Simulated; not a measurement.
# NaCeO2, r2SCAN +U with spin-orbit coupling: a self-consistent calculation at fixed positions

Program: an electronic-structure code (development build), plane waves with its own PAW datasets. The cell is a known structure type with other elements put in, at an estimated volume. It was generated, and needn't be a real material.

## Input

Lengths are in Å, energies in eV and positions fractional. Keys for the starting density, mixing and convergence are left out.

```yaml
crystal:
  lattice:
    - [3.384148, 0.0, 0.0]
    - [-1.692074, 2.930762, 0.0]
    - [0.0, -1.953838, 5.797015]
  atoms:
    - { symbol: Na, position: [0.5, 0.0, 0.5] }
    - { symbol: Ce, position: [0.0, 0.0, 0.0], spin: 1, spin_axis: [0.90452, 0.28225, -0.31966] }
    - { symbol: O, position: [0.262, 0.524, 0.786] }
    - { symbol: O, position: [0.738, 0.476, 0.214] }
kpoints:
  mp_grid: { grid: [6, 6, 3], shift: [0.0, 0.5, 0.5] }
magnetization:
  noncollinear: true
  spin_orbit: true
scf:
  occupations: { method: fermi_dirac }
hamiltonian:
  pseudopotentials: { kind: paw_fr }
  xc: r2scan
  hubbard:
    projectors: all-electron-ortho-atomic
    sites: [{ species: Ce, l: f, u: 5.99, j: 0.76 }]
basis:
  ecutwfc: 500
```

## Result

- Free energy: -9205.8175 eV per cell, -2301.4544 eV per atom (its zero depends on the PAW datasets)
- Energy extrapolated to zero smearing: -9205.8175 eV per cell
- Valence electrons: 33
- k-points at the start of the run: 54
- Spin: spinor wavefunctions
- Total spin moment of the cell: about (0.9, 0.3, -0.3) μB

Electrons near each atom are the smooth valence density's integral over a sphere (radii in Å: Na 1.40, Ce 1.40, O 0.95). The spheres may overlap, only waves up to 11 Å⁻¹ are summed, and the values aren't ionic charges. The spin moments are the program's own, under a smooth weight round each atom that overlaps its neighbours', so an atom can show some of a neighbour's spin and they needn't add up to the total.

| Atom | Electrons | Spin moment (x, y, z), μB |
|---|---|---|
| Na 1 | 8.31 | 0.00, 0.00, 0.00 |
| Ce 2 | 9.63 | 0.80, 0.25, -0.28 |
| O 3 | 5.76 | 0.01, 0.00, 0.00 |
| O 4 | 5.76 | 0.01, 0.00, 0.00 |

Eigenvalues of the Hubbard occupation matrices (spin and orbital together):

- Ce 2 4f: 0.00 0.01 0.01 0.01 0.01 0.01 0.01 0.02 0.02 0.03 0.03 0.03 0.04 0.99

Long-wave Fourier components of the smooth valence density, as the integral over the cell of the density times exp(-iG·r), in electrons:

| h k l | d, Å | Re | Im |
|---|---|---|---|
| 0 0 1 | 5.797 | 3.48 | 0.00 |
| 0 0 2 | 2.898 | 2.90 | 0.00 |
| 0 1 -1 | 2.890 | -2.88 | 0.00 |
| 1 0 0 | 2.890 | -2.88 | 0.00 |
| 1 -1 0 | 2.890 | -2.88 | 0.00 |
| 0 1 0 | 2.777 | 1.91 | 0.00 |
| 1 0 -1 | 2.777 | 1.91 | 0.00 |
| 1 -1 1 | 2.777 | 1.91 | 0.00 |
| 0 1 -2 | 2.430 | 16.5 | 0.00 |
| 1 0 1 | 2.430 | 16.5 | 0.00 |
| 1 -1 -1 | 2.430 | 16.5 | 0.00 |
| 0 1 1 | 2.241 | -5.97 | 0.00 |
| 1 0 -2 | 2.241 | -5.97 | 0.00 |
| 1 -1 2 | 2.241 | -5.97 | 0.00 |

This state isn't known to be the ground state. An open f shell has many self-consistent states, and a run often ends in a higher one.
